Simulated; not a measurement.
# Mg2Pd2, PBE0: a self-consistent calculation at fixed positions

Program: an electronic-structure code (development build), plane waves with its own PAW datasets. The cell is strained, with displaced atoms. It was generated, and needn't be a real material.

## Input

Lengths are in Å, energies in eV and positions fractional. Keys for the starting density, mixing and convergence are left out.

```yaml
crystal:
  lattice:
    - [6.094234, -0.334555, -0.097514]
    - [-0.167277, 3.178806, 0.112872]
    - [-0.048757, 0.112872, 3.235056]
  atoms:
    - { symbol: Mg, position: [0.00405, 0.008822, 0.008648], spin: 0.0 }
    - { symbol: Mg, position: [0.495769, 0.007293, 0.996981], spin: 0.0 }
    - { symbol: Pd, position: [0.243824, 0.486931, 0.515226], spin: 1.0 }
    - { symbol: Pd, position: [0.750554, 0.507227, 0.482236], spin: 1.0 }
kpoints:
  mp_grid: { grid: [2, 3, 3], shift: [0, 0, 0] }
magnetization:
  spin_polarized: true
scf:
  occupations: { method: fermi_dirac }
hamiltonian:
  pseudopotentials: { kind: paw }
  xc: pbe0
basis:
  ecutwfc: 420
```

## Result

The hybrid ran on the mesh above. Its free energy and density were then corrected to a 3×6×6 mesh, by adding the change that a PBE run showed between the two meshes.

- Free energy: -17801.1387 eV per cell, -4450.2847 eV per atom (its zero depends on the PAW datasets)
- Valence electrons: 56
- k-points at the start of the run: 10
- Spin: collinear
- Total spin moment of the cell: about 0.1 μB

Electrons near each atom are the smooth valence density's integral over a sphere (radii in Å: Mg 1.40, Pd 1.40). The spheres may overlap, only waves up to 11 Å⁻¹ are summed, and the values aren't ionic charges. The spin moments are the program's own, from other spheres that don't overlap.

| Atom | Electrons | Spin moment, μB |
|---|---|---|
| Mg 1 | 9.29 | 0.01 |
| Mg 2 | 9.22 | 0.01 |
| Pd 3 | 17.41 | 0.02 |
| Pd 4 | 17.38 | 0.02 |

Long-wave Fourier components of the smooth valence density, as its integral over the cell times exp(-iG·r), in electrons:

| h k l | d, Å | Re | Im |
|---|---|---|---|
| 1 0 0 | 6.067 | 0.68 | -0.45 |
| 0 0 1 | 3.228 | -9.94 | -0.46 |
| 0 1 0 | 3.159 | -9.76 | -1.20 |
| 2 0 0 | 3.033 | -9.29 | -0.82 |
| 1 -1 0 | 2.932 | 1.01 | -0.30 |
| 1 0 -1 | 2.880 | -2.83 | 0.12 |
| 1 0 1 | 2.820 | 1.83 | -0.82 |
| 1 1 0 | 2.688 | -1.83 | -0.48 |
| 0 1 1 | 2.339 | 30.7 | -0.38 |
| 2 -1 0 | 2.314 | 30.5 | 0.95 |
| 1 -1 -1 | 2.257 | 1.06 | 0.18 |
| 2 0 -1 | 2.239 | 29.4 | 0.70 |
| 0 1 -1 | 2.185 | 28.6 | -0.23 |
| 2 0 1 | 2.183 | 28.8 | 0.53 |

This state isn't known to be the ground state.
